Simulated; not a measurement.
# Zr6Bi6, PBE: a self-consistent calculation at fixed positions

Program: an electronic-structure code (development build), plane waves with its own PAW datasets. The cell is strained, with displaced atoms. It was generated, and needn't be a real material.

## Input

Lengths are in Å, energies in eV and positions fractional. Keys for the starting density, mixing and convergence are left out.

```yaml
crystal:
  lattice:
    - [3.906306, -0.039555, -0.031572]
    - [2.008364, -5.298679, -0.025921]
    - [0.117228, -0.02696, -14.42183]
  atoms:
    - { symbol: Zr, position: [0.065302, 0.855225, 0.892596] }
    - { symbol: Zr, position: [0.926357, 0.149761, 0.388994] }
    - { symbol: Zr, position: [0.925858, 0.152415, 0.109088] }
    - { symbol: Zr, position: [0.100341, 0.845669, 0.606527] }
    - { symbol: Zr, position: [0.407844, 0.20631, 0.753324] }
    - { symbol: Zr, position: [0.619547, 0.764375, 0.242136] }
    - { symbol: Bi, position: [0.66921, 0.651668, 0.746942] }
    - { symbol: Bi, position: [0.301615, 0.370873, 0.254865] }
    - { symbol: Bi, position: [0.636462, 0.705219, 0.443103] }
    - { symbol: Bi, position: [0.363297, 0.287237, 0.948361] }
    - { symbol: Bi, position: [0.369422, 0.275376, 0.556864] }
    - { symbol: Bi, position: [0.627011, 0.724132, 0.049565] }
kpoints:
  mp_grid: { grid: [5, 4, 2], shift: [0.5, 0.5, 0.0] }
magnetization:
  spin_polarized: false
scf:
  occupations: { method: fermi_dirac }
  lower_state_search: "off"
hamiltonian:
  pseudopotentials: { kind: paw }
  xc: pbe
basis:
  ecutwfc: 420
```

## Result

- Free energy: -99486.5228 eV per cell, -8290.5436 eV per atom (its zero depends on the PAW datasets)
- Energy extrapolated to zero smearing: -99486.4002 eV per cell
- Valence electrons: 162
- k-points at the start of the run: 20
- Spin: not polarised

Electrons near each atom are the smooth valence density's integral over a sphere (radii in Å: Zr 1.40, Bi 1.40). The spheres may overlap, only waves up to 11 Å⁻¹ are summed, and the values aren't ionic charges.

| Atom | Electrons |
|---|---|
| Zr 1 | 9.99 |
| Zr 2 | 9.97 |
| Zr 3 | 9.96 |
| Zr 4 | 10.00 |
| Zr 5 | 10.03 |
| Zr 6 | 10.07 |
| Bi 7 | 13.11 |
| Bi 8 | 13.14 |
| Bi 9 | 13.02 |
| Bi 10 | 13.05 |
| Bi 11 | 13.03 |
| Bi 12 | 13.07 |

Long-wave Fourier components of the smooth valence density, as its integral over the cell times exp(-iG·r), in electrons:

| h k l | d, Å | Re | Im |
|---|---|---|---|
| 0 0 1 | 14.420 | 0.52 | -0.15 |
| 0 0 2 | 7.210 | 2.58 | 0.05 |
| 0 1 0 | 5.278 | 0.17 | 1.12 |
| 0 1 1 | 4.962 | -2.33 | 3.47 |
| 0 1 -1 | 4.951 | 4.63 | -2.60 |
| 0 0 3 | 4.807 | 2.25 | 0.63 |
| 0 1 2 | 4.266 | 8.53 | -1.66 |
| 0 1 -2 | 4.252 | 6.57 | 0.31 |
| 1 1 0 | 3.687 | -15.7 | -1.58 |
| 1 0 0 | 3.638 | -19.0 | -0.56 |
| 0 0 4 | 3.605 | 15.1 | 0.08 |
| 1 1 1 | 3.587 | -11.3 | 1.03 |
| 0 1 3 | 3.560 | 9.91 | -2.02 |
| 1 1 -1 | 3.558 | 9.52 | 0.88 |

This state isn't known to be the ground state.
